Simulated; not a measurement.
# Ce4In2Ge4, PBE: a self-consistent calculation at fixed positions

Program: an electronic-structure code (development build), plane waves with its own PAW datasets. The cell is a slab in vacuum. It was generated, and needn't be a real material.

## Input

Lengths are in Å, energies in eV and positions fractional. Keys for the starting density, mixing and convergence are left out.

```yaml
crystal:
  lattice:
    - [7.241772, 0.0, 0.0]
    - [0.057708, -7.028525, 0.0]
    - [0.0, 0.0, 17.356689]
  atoms:
    - { symbol: Ce, position: [0.702498, 0.177529, 0.069915] }
    - { symbol: Ce, position: [0.193894, 0.337758, 0.060887] }
    - { symbol: Ce, position: [0.320605, 0.80927, 0.056434] }
    - { symbol: Ce, position: [0.856716, 0.692903, 0.07656] }
    - { symbol: In, position: [0.984251, 0.964024, 0.18382] }
    - { symbol: In, position: [0.48931, 0.501243, 0.187026] }
    - { symbol: Ge, position: [0.880452, 0.39976, 0.202261] }
    - { symbol: Ge, position: [0.363809, 0.108907, 0.19068] }
    - { symbol: Ge, position: [0.125543, 0.613074, 0.18158] }
    - { symbol: Ge, position: [0.638332, 0.886865, 0.189262] }
kpoints:
  mp_grid: { grid: [3, 3, 1], shift: [0.0, 0.5, 0.0] }
magnetization:
  spin_polarized: false
scf:
  occupations: { method: fermi_dirac }
  lower_state_search: "off"
hamiltonian:
  pseudopotentials: { kind: paw }
  xc: pbe
basis:
  ecutwfc: 420
```

## Result

- Free energy: -54674.0430 eV per cell, -5467.4043 eV per atom (its zero depends on the PAW datasets)
- Energy extrapolated to zero smearing: -54673.5118 eV per cell
- Valence electrons: 130
- k-points at the start of the run: 5
- Spin: not polarised

Electrons near each atom are the smooth valence density's integral over a sphere (radii in Å: Ce 1.40, In 1.40, Ge 1.40). The spheres may overlap, only waves up to 11 Å⁻¹ are summed, and the values aren't ionic charges.

| Atom | Electrons |
|---|---|
| Ce 1 | 9.37 |
| Ce 2 | 9.38 |
| Ce 3 | 9.37 |
| Ce 4 | 9.52 |
| In 5 | 11.61 |
| In 6 | 11.43 |
| Ge 7 | 12.88 |
| Ge 8 | 12.85 |
| Ge 9 | 13.21 |
| Ge 10 | 13.03 |

Long-wave Fourier components of the smooth valence density, as its integral over the cell times exp(-iG·r), in electrons:

| h k l | d, Å | Re | Im |
|---|---|---|---|
| 0 0 1 | 17.357 | 72.3 | -93.6 |
| 0 0 2 | 8.678 | -27.4 | -84.1 |
| 1 0 0 | 7.242 | 4.20 | -0.84 |
| 0 1 0 | 7.029 | -1.45 | 4.93 |
| 1 0 1 | 6.683 | 4.08 | -5.33 |
| 1 0 -1 | 6.683 | 1.13 | 0.50 |
| 0 1 1 | 6.515 | 3.17 | 4.74 |
| 0 1 -1 | 6.515 | -3.89 | 2.24 |
| 0 0 3 | 5.786 | -53.7 | -4.84 |
| 1 0 2 | 5.560 | -0.47 | -7.22 |
| 1 0 -2 | 5.560 | -0.02 | -0.96 |
| 0 1 2 | 5.462 | 5.82 | -0.14 |
| 0 1 -2 | 5.462 | -4.13 | -0.83 |
| 1 1 0 | 5.064 | -11.0 | 7.83 |

This state isn't known to be the ground state.
